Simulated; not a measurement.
# Ce4Ni4Pb2, r2SCAN: a self-consistent calculation at fixed positions

Program: an electronic-structure code (development build), plane waves with its own PAW datasets. The cell is a known structure type with other elements put in, at an estimated volume. It was generated, and needn't be a real material.

## Input

Lengths are in Å, energies in eV and positions fractional. Keys for the starting density, mixing and convergence are left out.

```yaml
crystal:
  lattice:
    - [7.86122017, 0.0, 0.0]
    - [0.0, 7.86122017, 0.0]
    - [0.0, 0.0, 3.84227181]
  atoms:
    - { symbol: Ce, position: [0.1773, 0.6773, 0.5], spin: 1.0 }
    - { symbol: Ce, position: [0.3227, 0.1773, 0.5], spin: 1.0 }
    - { symbol: Ce, position: [0.8227, 0.3227, 0.5], spin: 1.0 }
    - { symbol: Ce, position: [0.6773, 0.8227, 0.5], spin: 1.0 }
    - { symbol: Ni, position: [0.376, 0.876, 0.0], spin: 2.0 }
    - { symbol: Ni, position: [0.124, 0.376, 0.0], spin: 2.0 }
    - { symbol: Ni, position: [0.624, 0.124, 0.0], spin: 2.0 }
    - { symbol: Ni, position: [0.876, 0.624, 0.0], spin: 2.0 }
    - { symbol: Pb, position: [0.0, 0.0, 0.0] }
    - { symbol: Pb, position: [0.5, 0.5, 0.0] }
kpoints:
  mp_grid: { grid: [3, 3, 5], shift: [0.5, 0.5, 0.0] }
magnetization:
  spin_polarized: true
scf:
  occupations: { method: fermi_dirac }
hamiltonian:
  pseudopotentials: { kind: paw }
  xc: r2scan
basis:
  ecutwfc: 500
```

## Result

- Free energy: -73585.6497 eV per cell, -7358.5650 eV per atom (its zero depends on the PAW datasets)
- Energy extrapolated to zero smearing: -73585.4326 eV per cell
- Valence electrons: 148
- k-points at the start of the run: 23 (the crystal's symmetry wasn't imposed)
- Spin: collinear
- Total spin moment of the cell: about 3.5 μB

Electrons near each atom are the smooth valence density's integral over a sphere (radii in Å: Ce 1.40, Ni 1.38, Pb 1.40). The spheres may overlap, only waves up to 11 Å⁻¹ are summed, and the values aren't ionic charges. The spin moments are the program's own, from other spheres that don't overlap.

| Atom | Electrons | Spin moment, μB |
|---|---|---|
| Ce 1 | 9.30 | 0.85 |
| Ce 2 | 9.30 | 0.84 |
| Ce 3 | 9.30 | 0.86 |
| Ce 4 | 9.30 | 0.85 |
| Ni 5 | 17.48 | -0.12 |
| Ni 6 | 17.48 | -0.12 |
| Ni 7 | 17.48 | -0.12 |
| Ni 8 | 17.48 | -0.12 |
| Pb 9 | 12.13 | -0.01 |
| Pb 10 | 12.13 | -0.01 |

Long-wave Fourier components of the smooth valence density, as the integral over the cell of the density times exp(-iG·r), in electrons:

| h k l | d, Å | Re | Im |
|---|---|---|---|
| 1 1 0 | 5.559 | -17.4 | 0.00 |
| 1 -1 0 | 5.559 | -17.4 | 0.00 |
| 0 2 0 | 3.931 | 3.73 | 0.00 |
| 2 0 0 | 3.931 | 3.73 | 0.00 |
| 0 0 1 | 3.842 | 53.6 | 0.00 |
| 1 2 0 | 3.516 | 24.7 | 0.00 |
| 1 -2 0 | 3.516 | -24.7 | 0.00 |
| 2 1 0 | 3.516 | -24.7 | 0.00 |
| 2 -1 0 | 3.516 | 24.7 | 0.00 |
| 1 1 1 | 3.161 | -8.68 | 0.00 |
| 1 1 -1 | 3.161 | -8.67 | 0.00 |
| 1 -1 1 | 3.161 | -8.67 | 0.00 |
| 1 -1 -1 | 3.161 | -8.68 | 0.00 |
| 2 2 0 | 2.779 | 19.8 | 0.01 |

This state isn't known to be the ground state. An open f shell has many self-consistent states, and a run often ends in a higher one.
